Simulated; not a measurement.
# PtGa2S4, r2SCAN: a self-consistent calculation at fixed positions

Program: an electronic-structure code (development build), plane waves with its own PAW datasets. The cell is a known structure type with other elements put in, at an estimated volume. It was generated, and needn't be a real material.

## Input

Lengths are in Å, energies in eV and positions fractional. Keys for the starting density, mixing and convergence are left out.

```yaml
crystal:
  lattice:
    - [3.720914, 0.0, 0.0]
    - [-1.860457, 3.222409, 0.0]
    - [0.0, 0.0, 12.276774]
  atoms:
    - { symbol: Pt, position: [0.0, 0.0, 0.5] }
    - { symbol: Ga, position: [0.3333, 0.6667, 0.2092] }
    - { symbol: Ga, position: [0.6667, 0.3333, 0.7908] }
    - { symbol: S, position: [0.3333, 0.6667, 0.8694] }
    - { symbol: S, position: [0.6667, 0.3333, 0.1306] }
    - { symbol: S, position: [0.3333, 0.6667, 0.3927] }
    - { symbol: S, position: [0.6667, 0.3333, 0.6073] }
kpoints:
  mp_grid: { grid: [6, 6, 2], shift: [0.0, 0.0, 0.5] }
magnetization:
  spin_polarized: false
scf:
  occupations: { method: gaussian, width: 0.0872 }
  lower_state_search: "off"
hamiltonian:
  pseudopotentials: { kind: paw }
  xc: r2scan
total_charge: 2
basis:
  ecutwfc: 500
```

## Result

- Free energy: -23759.4275 eV per cell, -3394.2039 eV per atom (its zero depends on the PAW datasets)
- Energy extrapolated to zero smearing: -23759.4275 eV per cell
- Valence electrons: 66
- k-points at the start of the run: 21
- Spin: not polarised

Electrons near each atom are the smooth valence density's integral over a sphere (radii in Å: Pt 1.40, Ga 1.40, S 1.32). The spheres may overlap, only waves up to 11 Å⁻¹ are summed, and the values aren't ionic charges.

| Atom | Electrons |
|---|---|
| Pt 1 | 16.67 |
| Ga 2 | 12.06 |
| Ga 3 | 12.06 |
| S 4 | 5.16 |
| S 5 | 5.16 |
| S 6 | 5.20 |
| S 7 | 5.20 |

Long-wave Fourier components of the smooth valence density, as its integral over the cell times exp(-iG·r), in electrons:

| h k l | d, Å | Re | Im |
|---|---|---|---|
| 0 0 1 | 12.277 | -12.0 | 0.00 |
| 0 0 2 | 6.138 | -3.00 | 0.00 |
| 0 0 3 | 4.092 | -30.4 | 0.00 |
| 0 1 0 | 3.222 | -3.63 | 0.00 |
| 1 0 0 | 3.222 | -3.63 | 0.00 |
| 1 -1 0 | 3.222 | -3.65 | 0.00 |
| 0 1 1 | 3.117 | 1.55 | 0.00 |
| 0 1 -1 | 3.117 | -27.9 | 0.00 |
| 1 0 1 | 3.117 | -27.9 | 0.00 |
| 1 0 -1 | 3.117 | 1.55 | 0.00 |
| 1 -1 1 | 3.117 | 1.55 | 0.00 |
| 1 -1 -1 | 3.117 | -27.9 | 0.00 |
| 0 0 4 | 3.069 | 10.6 | 0.00 |
| 0 1 2 | 2.853 | 17.1 | 0.00 |

This state isn't known to be the ground state.
